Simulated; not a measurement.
# EuF, r2SCAN with spin-orbit coupling: a self-consistent calculation at fixed positions

Program: an electronic-structure code (development build), plane waves with its own PAW datasets. The cell is a known structure type with other elements put in, then strained and with its atoms displaced. It was generated, and needn't be a real material.

## Input

Lengths are in Å, energies in eV and positions fractional. Keys for the starting density, mixing and convergence are left out.

```yaml
crystal:
  lattice:
    - [0.03635, 2.746074, 2.691948]
    - [2.651532, 0.076909, 2.65139]
    - [2.655851, 2.709835, 0.072589]
  atoms:
    - { symbol: Eu, position: [0.935956, 0.898401, 0.00237], spin: 7, spin_axis: [0.00945, 0.71408, 0.7] }
    - { symbol: F, position: [0.473405, 0.453058, 0.540913] }
kpoints:
  mp_grid: { grid: [6, 6, 6], shift: [0.5, 0.0, 0.0] }
magnetization:
  noncollinear: true
  spin_orbit: true
scf:
  occupations: { method: cold, width: 0.0226 }
hamiltonian:
  pseudopotentials: { kind: paw_fr }
  xc: r2scan
basis:
  ecutwfc: 500
```

## Result

- Free energy: -9573.9842 eV per cell, -4786.9921 eV per atom (its zero depends on the PAW datasets)
- Energy extrapolated to zero smearing: -9573.9842 eV per cell
- Valence electrons: 24
- k-points at the start of the run: 216
- Spin: spinor wavefunctions
- Total spin moment of the cell: about (0.1, 5.6, 5.5) μB

Electrons near each atom are the smooth valence density's integral over a sphere (radii in Å: Eu 1.40, F 0.96). The spheres may overlap, only waves up to 11 Å⁻¹ are summed, and the values aren't ionic charges. The spin moments are the program's own, under a smooth weight round each atom that overlaps its neighbours', so an atom can show some of a neighbour's spin and they needn't add up to the total.

| Atom | Electrons | Spin moment (x, y, z), μB |
|---|---|---|
| Eu 1 | 14.92 | 0.06, 4.77, 4.68 |
| F 2 | 6.75 | 0.00, 0.18, 0.17 |

Long-wave Fourier components of the smooth valence density, as its integral over the cell times exp(-iG·r), in electrons:

| h k l | d, Å | Re | Im |
|---|---|---|---|
| 1 1 1 | 3.135 | -0.24 | 7.53 |
| 1 0 0 | 3.078 | 3.75 | 3.02 |
| 0 0 1 | 3.023 | 4.54 | 1.27 |
| 0 1 0 | 3.017 | 2.63 | 4.28 |
| 1 0 1 | 2.687 | 13.3 | 2.86 |
| 0 1 1 | 2.635 | 12.1 | 5.22 |
| 1 1 0 | 2.634 | 8.91 | 9.69 |
| 2 1 1 | 1.922 | 4.41 | 7.01 |
| 1 1 2 | 1.896 | 6.73 | 4.48 |
| 1 2 1 | 1.874 | 2.79 | 7.17 |
| 1 -1 0 | 1.868 | 8.91 | -1.73 |
| 1 0 -1 | 1.852 | 8.19 | 3.66 |
| 0 1 -1 | 1.842 | 7.27 | 5.10 |
| 2 1 2 | 1.643 | -2.40 | 3.72 |

This state isn't known to be the ground state.
